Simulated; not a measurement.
# Ce2B6Mo2, a composed functional +U: a self-consistent calculation at fixed positions

Program: an electronic-structure code (development build), plane waves with its own PAW datasets. The cell is a known structure type with other elements put in, at an estimated volume. It was generated, and needn't be a real material.

## Input

Lengths are in Å, energies in eV and positions fractional. Keys for the starting density, mixing and convergence are left out.

```yaml
crystal:
  lattice:
    - [7.042767, 0.0, 0.0]
    - [0.0, 3.268611, 0.0]
    - [-1.125411, 0.0, 5.48256]
  atoms:
    - { symbol: Ce, position: [0.2909, 0.25, 0.8236] }
    - { symbol: Ce, position: [0.7091, 0.75, 0.1764] }
    - { symbol: B, position: [0.992, 0.25, 0.41] }
    - { symbol: B, position: [0.008, 0.75, 0.59] }
    - { symbol: Mo, position: [0.7783, 0.25, 0.6903] }
    - { symbol: Mo, position: [0.2217, 0.75, 0.3097] }
    - { symbol: B, position: [0.996, 0.25, 0.085] }
    - { symbol: B, position: [0.004, 0.75, 0.915] }
    - { symbol: B, position: [0.475, 0.25, 0.416] }
    - { symbol: B, position: [0.525, 0.75, 0.584] }
kpoints:
  mp_grid: { grid: [3, 6, 4], shift: [0.5, 0.5, 0.5] }
magnetization:
  spin_polarized: false
scf:
  occupations: { method: methfessel_paxton, width: 0.1478 }
hamiltonian:
  pseudopotentials: { kind: paw }
  xc:
    exchange: { pbe: { weight: 1.0, kappa: 0.512, mu: 0.2695 } }
    correlation: lyp
  hubbard:
    projectors: all-electron-ortho-atomic
    sites: [{ species: Ce, l: f, u_eff: 5.41 }]
basis:
  ecutwfc: 420
```

## Result

- Free energy: -24098.5062 eV per cell, -2409.8506 eV per atom (its zero depends on the PAW datasets)
- Energy extrapolated to zero smearing: -24098.5071 eV per cell
- Valence electrons: 70
- k-points at the start of the run: 18
- Spin: not polarised

Electrons near each atom are the smooth valence density's integral over a sphere (radii in Å: Ce 1.40, B 1.15, Mo 1.40). The spheres may overlap, only waves up to 11 Å⁻¹ are summed, and the values aren't ionic charges.

| Atom | Electrons |
|---|---|
| Ce 1 | 9.46 |
| Ce 2 | 9.46 |
| B 3 | 3.13 |
| B 4 | 3.13 |
| Mo 5 | 12.77 |
| Mo 6 | 12.77 |
| B 7 | 3.14 |
| B 8 | 3.14 |
| B 9 | 2.97 |
| B 10 | 2.97 |

Eigenvalues of the Hubbard occupation matrices (for one spin):

- Ce 1 4f: 0.01 0.01 0.02 0.02 0.02 0.03 0.28
- Ce 2 4f: 0.01 0.01 0.02 0.02 0.02 0.03 0.28

Long-wave Fourier components of the smooth valence density, as its integral over the cell times exp(-iG·r), in electrons:

| h k l | d, Å | Re | Im |
|---|---|---|---|
| 1 0 0 | 6.899 | 4.63 | 0.00 |
| 0 0 1 | 5.483 | -4.75 | 0.00 |
| 1 0 -1 | 4.787 | 7.05 | 0.00 |
| 1 0 1 | 3.925 | -5.79 | 0.00 |
| 2 0 0 | 3.450 | -16.4 | 0.00 |
| 2 0 -1 | 3.227 | 8.20 | 0.00 |
| 1 1 0 | 2.954 | 6.40 | 0.00 |
| 1 -1 0 | 2.954 | -6.40 | 0.00 |
| 0 1 1 | 2.808 | 16.3 | 0.00 |
| 0 1 -1 | 2.808 | -16.3 | 0.00 |
| 1 0 -2 | 2.744 | -14.9 | 0.00 |
| 0 0 2 | 2.741 | -11.3 | 0.00 |
| 1 1 -1 | 2.699 | -7.06 | 0.00 |
| 1 -1 -1 | 2.699 | 7.06 | 0.00 |

This state isn't known to be the ground state.
